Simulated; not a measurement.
# Ag2Ga2Se4, PBE: a self-consistent calculation at fixed positions

Program: an electronic-structure code (development build), plane waves with its own PAW datasets. The cell is a known structure type with other elements put in, then strained and with its atoms displaced. It was generated, and needn't be a real material.

## Input

Lengths are in Å, energies in eV and positions fractional. Keys for the starting density, mixing and convergence are left out.

```yaml
crystal:
  lattice:
    - [0.006935, 5.931227, -0.001777]
    - [5.945854, 0.006935, -0.014663]
    - [2.989492, 2.970669, -5.314271]
  atoms:
    - { symbol: Ag, position: [0.999433, 0.002927, 0.989463] }
    - { symbol: Ag, position: [0.736577, 0.233888, 0.524109] }
    - { symbol: Ga, position: [0.496498, 0.498637, 0.000638] }
    - { symbol: Ga, position: [0.267749, 0.753315, 0.487611] }
    - { symbol: Se, position: [0.361212, 0.39735, 0.759765] }
    - { symbol: Se, position: [0.601614, 0.133859, 0.248805] }
    - { symbol: Se, position: [0.864134, 0.850246, 0.747396] }
    - { symbol: Se, position: [0.151304, 0.624443, 0.271742] }
kpoints:
  mp_grid: { grid: [4, 4, 4], shift: [0.0, 0.0, 0.0] }
magnetization:
  spin_polarized: false
scf:
  occupations: { method: fermi_dirac }
  lower_state_search: "off"
hamiltonian:
  pseudopotentials: { kind: paw }
  xc: pbe
basis:
  ecutwfc: 420
```

## Result

- Free energy: -44626.5254 eV per cell, -5578.3157 eV per atom (its zero depends on the PAW datasets)
- Energy extrapolated to zero smearing: -44626.5236 eV per cell
- Valence electrons: 128
- k-points at the start of the run: 36
- Spin: not polarised

Electrons near each atom are the smooth valence density's integral over a sphere (radii in Å: Ag 1.40, Ga 1.40, Se 1.40). The spheres may overlap, only waves up to 11 Å⁻¹ are summed, and the values aren't ionic charges.

| Atom | Electrons |
|---|---|
| Ag 1 | 18.12 |
| Ag 2 | 18.17 |
| Ga 3 | 12.21 |
| Ga 4 | 12.28 |
| Se 5 | 15.19 |
| Se 6 | 15.16 |
| Se 7 | 15.19 |
| Se 8 | 15.17 |

Long-wave Fourier components of the smooth valence density, as the integral over the cell of the density times exp(-iG·r), in electrons:

| h k l | d, Å | Re | Im |
|---|---|---|---|
| 0 0 1 | 5.306 | -0.98 | 2.76 |
| 0 1 1 | 5.198 | 3.72 | 1.46 |
| 1 0 1 | 5.179 | -0.21 | -0.09 |
| 0 1 0 | 5.176 | 3.59 | -3.21 |
| 1 0 0 | 5.176 | -0.28 | 1.85 |
| 1 1 1 | 4.204 | -0.16 | -3.02 |
| 1 -1 0 | 4.194 | 0.10 | 3.03 |
| 1 1 2 | 3.301 | 42.9 | -44.0 |
| 1 -1 -1 | 3.295 | 49.5 | -45.6 |
| 1 1 0 | 3.289 | 44.3 | 46.9 |
| 1 -1 1 | 3.285 | 45.5 | 44.0 |
| 0 1 2 | 3.047 | 1.19 | -7.20 |
| 1 0 2 | 3.039 | 13.1 | 7.95 |
| 1 0 -1 | 3.037 | 9.13 | -6.60 |

This state isn't known to be the ground state.
